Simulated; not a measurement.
# CrF6Mg, PBE +U: a self-consistent calculation at fixed positions

Program: an electronic-structure code (development build), plane waves with its own PAW datasets. The cell is strained, with displaced atoms. It was generated, and needn't be a real material.

## Input

Lengths are in Å, energies in eV and positions fractional. Keys for the starting density, mixing and convergence are left out.

```yaml
crystal:
  lattice:
    - [4.885825, -0.004677, 0.013356]
    - [-2.446963, 4.239421, -0.018832]
    - [0.014194, -2.836796, 4.273731]
  atoms:
    - { symbol: Cr, position: [0.025963, 0.011738, 0.013965] }
    - { symbol: F, position: [0.253551, 0.899951, 0.760454] }
    - { symbol: F, position: [0.866777, 0.10489, 0.762543] }
    - { symbol: F, position: [0.655723, 0.519837, 0.759521] }
    - { symbol: F, position: [0.760311, 0.100099, 0.252281] }
    - { symbol: F, position: [0.157606, 0.910027, 0.257618] }
    - { symbol: F, position: [0.346885, 0.498675, 0.246624] }
    - { symbol: Mg, position: [0.511701, 0.009468, 0.508517] }
kpoints:
  mp_grid: { grid: [5, 5, 4], shift: [0.0, 0.0, 0.0] }
magnetization:
  spin_polarized: true
scf:
  occupations: { method: tetrahedron }
hamiltonian:
  pseudopotentials: { kind: paw }
  xc: pbe
  hubbard:
    projectors: all-electron-ortho-atomic
    sites: [{ species: Cr, l: d, u_eff: 1.06 }]
basis:
  ecutwfc: 420
```

## Result

- Free energy: -10156.3802 eV per cell, -1269.5475 eV per atom (its zero depends on the PAW datasets)
- Valence electrons: 66
- k-points at the start of the run: 51
- Spin: collinear
- Total spin moment of the cell: about 2.0 μB

Electrons near each atom are the smooth valence density's integral over a sphere (radii in Å: Cr 1.40, F 0.96, Mg 1.40). The spheres may overlap, only waves up to 11 Å⁻¹ are summed, and the values aren't ionic charges. The spin moments are the program's own, from other spheres that don't overlap.

| Atom | Electrons | Spin moment, μB |
|---|---|---|
| Cr 1 | 15.55 | 1.54 |
| F 2 | 6.79 | 0.02 |
| F 3 | 6.77 | 0.01 |
| F 4 | 6.77 | 0.00 |
| F 5 | 6.78 | 0.01 |
| F 6 | 6.79 | 0.02 |
| F 7 | 6.80 | 0.02 |
| Mg 8 | 10.99 | 0.00 |

Eigenvalues of the Hubbard occupation matrices (spin up; spin down):

- Cr 1 3d: 0.30 0.33 0.34 0.96 0.96; 0.16 0.16 0.21 0.29 0.29

Long-wave Fourier components of the smooth valence density, as its integral over the cell times exp(-iG·r), in electrons:

| h k l | d, Å | Re | Im |
|---|---|---|---|
| 0 0 1 | 4.266 | 3.82 | -0.53 |
| 0 1 -1 | 4.029 | 3.58 | 0.40 |
| 1 0 0 | 4.018 | 3.38 | -1.60 |
| 1 -1 0 | 4.013 | 3.78 | -0.13 |
| 1 -1 1 | 3.545 | 24.6 | -1.64 |
| 1 0 -1 | 3.525 | 24.5 | -0.89 |
| 0 1 0 | 3.523 | 24.8 | -0.97 |
| 0 1 -2 | 2.560 | 8.69 | -0.32 |
| 1 0 1 | 2.554 | 8.26 | -2.40 |
| 1 -1 -1 | 2.544 | 8.84 | 0.07 |
| 1 -2 1 | 2.447 | 1.66 | -1.38 |
| 1 1 -1 | 2.443 | 1.65 | -1.47 |
| 2 -1 0 | 2.443 | 1.65 | -0.94 |
| 1 -1 2 | 2.198 | 0.73 | -1.78 |

This state isn't known to be the ground state.
